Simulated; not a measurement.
# KErS2, PBE: a self-consistent calculation at fixed positions

Program: an electronic-structure code (development build), plane waves with its own PAW datasets. The cell is strained, with displaced atoms. It was generated, and needn't be a real material.

## Input

Lengths are in Å, energies in eV and positions fractional. Keys for the starting density, mixing and convergence are left out.

```yaml
crystal:
  lattice:
    - [2.003873, 3.474377, 0.018678]
    - [-1.973704, 3.456958, 0.023394]
    - [-1.992369, 1.190843, 7.309173]
  atoms:
    - { symbol: K, position: [0.953467, 0.049302, 0.015434] }
    - { symbol: Er, position: [0.513987, 0.934111, 0.529793] }
    - { symbol: S, position: [0.174982, 0.570551, 0.698912] }
    - { symbol: S, position: [0.823638, 0.421217, 0.310709] }
kpoints:
  mp_grid: { grid: [5, 6, 3], shift: [0.0, 0.0, 0.5] }
magnetization:
  spin_polarized: false
scf:
  occupations: { method: fermi_dirac }
  lower_state_search: "off"
hamiltonian:
  pseudopotentials: { kind: paw }
  xc: pbe
basis:
  ecutwfc: 420
```

## Result

- Free energy: -15434.2020 eV per cell, -3858.5505 eV per atom (its zero depends on the PAW datasets)
- Energy extrapolated to zero smearing: -15433.9225 eV per cell
- Valence electrons: 43
- k-points at the start of the run: 46
- Spin: not polarised

Electrons near each atom are the smooth valence density's integral over a sphere (radii in Å: K 1.40, Er 1.40, S 1.32). The spheres may overlap, only waves up to 11 Å⁻¹ are summed, and the values aren't ionic charges.

| Atom | Electrons |
|---|---|
| K 1 | 7.86 |
| Er 2 | 20.07 |
| S 3 | 5.48 |
| S 4 | 5.33 |

Long-wave Fourier components of the smooth valence density, as its integral over the cell times exp(-iG·r), in electrons:

| h k l | d, Å | Re | Im |
|---|---|---|---|
| 0 0 1 | 7.299 | -15.6 | 3.05 |
| 0 0 2 | 3.650 | 15.4 | -6.74 |
| 1 0 0 | 3.422 | -7.16 | 3.00 |
| 1 1 0 | 3.416 | -9.17 | -5.10 |
| 0 1 1 | 3.400 | -10.8 | -5.76 |
| 1 1 1 | 3.316 | 14.8 | 1.51 |
| 1 0 -1 | 3.298 | 14.1 | 3.39 |
| 0 1 0 | 3.271 | 13.7 | 4.37 |
| 1 0 1 | 2.932 | 22.1 | -2.97 |
| 0 1 2 | 2.921 | 23.6 | -1.98 |
| 1 1 -1 | 2.912 | 22.1 | 7.66 |
| 1 1 2 | 2.734 | -6.22 | -0.42 |
| 1 0 -2 | 2.711 | -7.92 | -1.61 |
| 0 1 -1 | 2.693 | -3.51 | -8.44 |

This state isn't known to be the ground state.
